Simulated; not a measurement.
# O6Ba2MoMn, PBE +U: a self-consistent calculation at fixed positions

Program: an electronic-structure code (development build), plane waves with its own PAW datasets. The cell is strained, with displaced atoms. It was generated, and needn't be a real material.

## Input

Lengths are in Å, energies in eV and positions fractional. Keys for the starting density, mixing and convergence are left out.

```yaml
crystal:
  lattice:
    - [-0.075169, 4.127213, 4.086664]
    - [3.996837, -0.097081, 4.108576]
    - [3.931125, 4.083413, -0.031369]
  atoms:
    - { symbol: O, position: [0.742589, 0.271938, 0.274646] }
    - { symbol: O, position: [0.299455, 0.740749, 0.242225] }
    - { symbol: O, position: [0.290346, 0.751319, 0.716261] }
    - { symbol: O, position: [0.758616, 0.257315, 0.760114] }
    - { symbol: O, position: [0.292019, 0.263318, 0.706678] }
    - { symbol: O, position: [0.721584, 0.753716, 0.249195] }
    - { symbol: Ba, position: [0.268297, 0.256732, 0.237922] }
    - { symbol: Ba, position: [0.772682, 0.724249, 0.732131] }
    - { symbol: Mo, position: [0.489816, 0.470338, 0.537162], spin: 2.0 }
    - { symbol: Mn, position: [0.017602, 0.968603, 0.998389], spin: -4.5 }
kpoints:
  mp_grid: { grid: [4, 4, 4], shift: [0.0, 0.0, 0.5] }
magnetization:
  spin_polarized: true
scf:
  occupations: { method: fermi_dirac }
hamiltonian:
  pseudopotentials: { kind: paw }
  xc: pbe
  hubbard:
    projectors: all-electron-ortho-atomic
    sites:
      - { species: Mn, l: d, u: 5.26, j: 0.75 }
      - { species: Mo, l: d, u: 4.08, j: 0.74 }
basis:
  ecutwfc: 420
```

## Result

- Free energy: -24160.5401 eV per cell, -2416.0540 eV per atom (its zero depends on the PAW datasets)
- Energy extrapolated to zero smearing: -24160.5386 eV per cell
- Valence electrons: 85
- k-points at the start of the run: 32
- Spin: collinear
- Total spin moment of the cell: about -5.0 μB

Electrons near each atom are the smooth valence density's integral over a sphere (radii in Å: O 0.95, Ba 1.40, Mo 1.40, Mn 1.40). The spheres may overlap, only waves up to 11 Å⁻¹ are summed, and the values aren't ionic charges. The spin moments are the program's own, from other spheres that don't overlap.

| Atom | Electrons | Spin moment, μB |
|---|---|---|
| O 1 | 5.72 | -0.01 |
| O 2 | 5.67 | -0.02 |
| O 3 | 5.77 | -0.01 |
| O 4 | 5.69 | -0.01 |
| O 5 | 5.90 | -0.01 |
| O 6 | 5.67 | -0.03 |
| Ba 7 | 7.41 | 0.00 |
| Ba 8 | 7.41 | 0.00 |
| Mo 9 | 14.10 | -0.07 |
| Mn 10 | 14.27 | -4.01 |

Long-wave Fourier components of the smooth valence density, as its integral over the cell times exp(-iG·r), in electrons:

| h k l | d, Å | Re | Im |
|---|---|---|---|
| 0 1 0 | 4.791 | -0.86 | 0.72 |
| 1 0 0 | 4.758 | -3.18 | -1.35 |
| 0 0 1 | 4.689 | -0.61 | 2.01 |
| 1 1 1 | 4.642 | 0.84 | 1.34 |
| 1 0 1 | 4.152 | 21.0 | -0.24 |
| 1 1 0 | 4.113 | 20.9 | 1.47 |
| 0 1 1 | 4.000 | 21.3 | 1.70 |
| 0 1 -1 | 2.941 | 14.5 | 5.37 |
| 1 -1 0 | 2.932 | 14.8 | -3.20 |
| 2 1 1 | 2.903 | 15.7 | 0.73 |
| 1 0 -1 | 2.871 | 15.1 | 0.57 |
| 1 2 1 | 2.864 | 14.2 | 5.36 |
| 1 1 2 | 2.832 | 14.5 | 4.51 |
| 1 -1 1 | 2.526 | 4.68 | -0.70 |

This state isn't known to be the ground state.
